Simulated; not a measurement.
# SnCs2Ru6, r2SCAN: a self-consistent calculation at fixed positions

Program: an electronic-structure code (development build), plane waves with its own PAW datasets. The cell is a known structure type with other elements put in, at an estimated volume. It was generated, and needn't be a real material.

## Input

Lengths are in Å, energies in eV and positions fractional. Keys for the starting density, mixing and convergence are left out.

```yaml
crystal:
  lattice:
    - [0.0, 4.73325676, 4.73325676]
    - [4.73325676, 0.0, 4.73325676]
    - [4.73325676, 4.73325676, 0.0]
  atoms:
    - { symbol: Sn, position: [0.0, 0.0, 0.0] }
    - { symbol: Cs, position: [0.25, 0.25, 0.25] }
    - { symbol: Cs, position: [0.75, 0.75, 0.75] }
    - { symbol: Ru, position: [0.755, 0.245, 0.245] }
    - { symbol: Ru, position: [0.245, 0.755, 0.245] }
    - { symbol: Ru, position: [0.245, 0.755, 0.755] }
    - { symbol: Ru, position: [0.755, 0.245, 0.755] }
    - { symbol: Ru, position: [0.245, 0.245, 0.755] }
    - { symbol: Ru, position: [0.755, 0.755, 0.245] }
kpoints:
  mp_grid: { grid: [4, 4, 4], shift: [0.0, 0.0, 0.0] }
magnetization:
  spin_polarized: false
scf:
  occupations: { method: fermi_dirac, width: 0.0197 }
  lower_state_search: "off"
hamiltonian:
  pseudopotentials: { kind: paw }
  xc: r2scan
basis:
  ecutwfc: 500
```

## Result

- Free energy: -52731.9811 eV per cell, -5859.1090 eV per atom (its zero depends on the PAW datasets)
- Energy extrapolated to zero smearing: -52731.9634 eV per cell
- Valence electrons: 128
- k-points at the start of the run: 8
- Spin: not polarised

Electrons near each atom are the smooth valence density's integral over a sphere (radii in Å: Sn 1.40, Cs 1.40, Ru 1.40). The spheres may overlap, only waves up to 11 Å⁻¹ are summed, and the values aren't ionic charges.

| Atom | Electrons |
|---|---|
| Sn 1 | 13.74 |
| Cs 2 | 6.73 |
| Cs 3 | 6.73 |
| Ru 4 | 14.92 |
| Ru 5 | 14.92 |
| Ru 6 | 14.92 |
| Ru 7 | 14.92 |
| Ru 8 | 14.92 |
| Ru 9 | 14.92 |

Long-wave Fourier components of the smooth valence density, as its integral over the cell times exp(-iG·r), in electrons:

| h k l | d, Å | Re | Im |
|---|---|---|---|
| 0 0 1 | 5.465 | 14.2 | 0.00 |
| 0 1 0 | 5.465 | 14.2 | 0.00 |
| 1 0 0 | 5.465 | 14.2 | 0.00 |
| 1 1 1 | 5.465 | 14.2 | 0.00 |
| 0 1 1 | 4.733 | 25.7 | 0.00 |
| 1 0 1 | 4.733 | 25.7 | 0.00 |
| 1 1 0 | 4.733 | 25.7 | 0.00 |
| 0 1 -1 | 3.347 | -4.83 | 0.00 |
| 1 0 -1 | 3.347 | -4.83 | 0.00 |
| 1 1 2 | 3.347 | -4.83 | 0.00 |
| 1 2 1 | 3.347 | -4.83 | 0.00 |
| 1 -1 0 | 3.347 | -4.83 | 0.00 |
| 2 1 1 | 3.347 | -4.83 | 0.00 |
| 0 1 2 | 2.854 | 7.08 | 0.00 |

This state isn't known to be the ground state.
